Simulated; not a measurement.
# Mg2TlYb, r2SCAN: a self-consistent calculation at fixed positions

Program: an electronic-structure code (development build), plane waves with its own PAW datasets. The cell is a known structure type with other elements put in, then strained and with its atoms displaced. It was generated, and needn't be a real material.

## Input

Lengths are in Å, energies in eV and positions fractional. Keys for the starting density, mixing and convergence are left out.

```yaml
crystal:
  lattice:
    - [-0.050404, 3.779659, 3.6348]
    - [3.575295, 0.09255, 3.491846]
    - [3.740441, 3.801851, -0.072597]
  atoms:
    - { symbol: Mg, position: [0.260813, 0.271074, 0.239991] }
    - { symbol: Mg, position: [0.773557, 0.728454, 0.720758] }
    - { symbol: Tl, position: [0.990408, 0.940407, 0.035796] }
    - { symbol: Yb, position: [0.505638, 0.46974, 0.49667] }
kpoints:
  mp_grid: { grid: [4, 5, 4], shift: [0.0, 0.5, 0.0] }
magnetization:
  spin_polarized: false
scf:
  occupations: { method: fermi_dirac }
hamiltonian:
  pseudopotentials: { kind: paw }
  xc: r2scan
basis:
  ecutwfc: 500
```

## Result

- Free energy: -29117.4932 eV per cell, -7279.3733 eV per atom (its zero depends on the PAW datasets)
- Energy extrapolated to zero smearing: -29117.4579 eV per cell
- Valence electrons: 57
- k-points at the start of the run: 42
- Spin: not polarised

Electrons near each atom are the smooth valence density's integral over a sphere (radii in Å: Mg 1.40, Tl 1.40, Yb 1.40). The spheres may overlap, only waves up to 11 Å⁻¹ are summed, and the values aren't ionic charges.

| Atom | Electrons |
|---|---|
| Mg 1 | 8.92 |
| Mg 2 | 8.90 |
| Tl 3 | 11.37 |
| Yb 4 | 22.06 |

Long-wave Fourier components of the smooth valence density, as its integral over the cell times exp(-iG·r), in electrons:

| h k l | d, Å | Re | Im |
|---|---|---|---|
| 0 0 1 | 4.342 | -11.3 | -2.63 |
| 1 0 0 | 4.310 | -9.39 | 1.18 |
| 1 1 1 | 4.225 | -7.39 | -1.40 |
| 0 1 0 | 4.087 | -12.3 | -0.28 |
| 1 0 1 | 3.743 | 11.3 | -1.90 |
| 0 1 1 | 3.677 | 11.1 | 3.21 |
| 1 1 0 | 3.594 | 10.2 | 7.86 |
| 1 1 2 | 2.666 | 33.8 | 4.71 |
| 1 0 -1 | 2.650 | 33.8 | -2.23 |
| 2 1 1 | 2.619 | 33.6 | 2.47 |
| 1 -1 0 | 2.582 | 32.8 | -6.52 |
| 0 1 -1 | 2.566 | 32.3 | 4.12 |
| 1 2 1 | 2.497 | 30.5 | 8.44 |
| 0 1 2 | 2.269 | -5.50 | -2.71 |

This state isn't known to be the ground state.
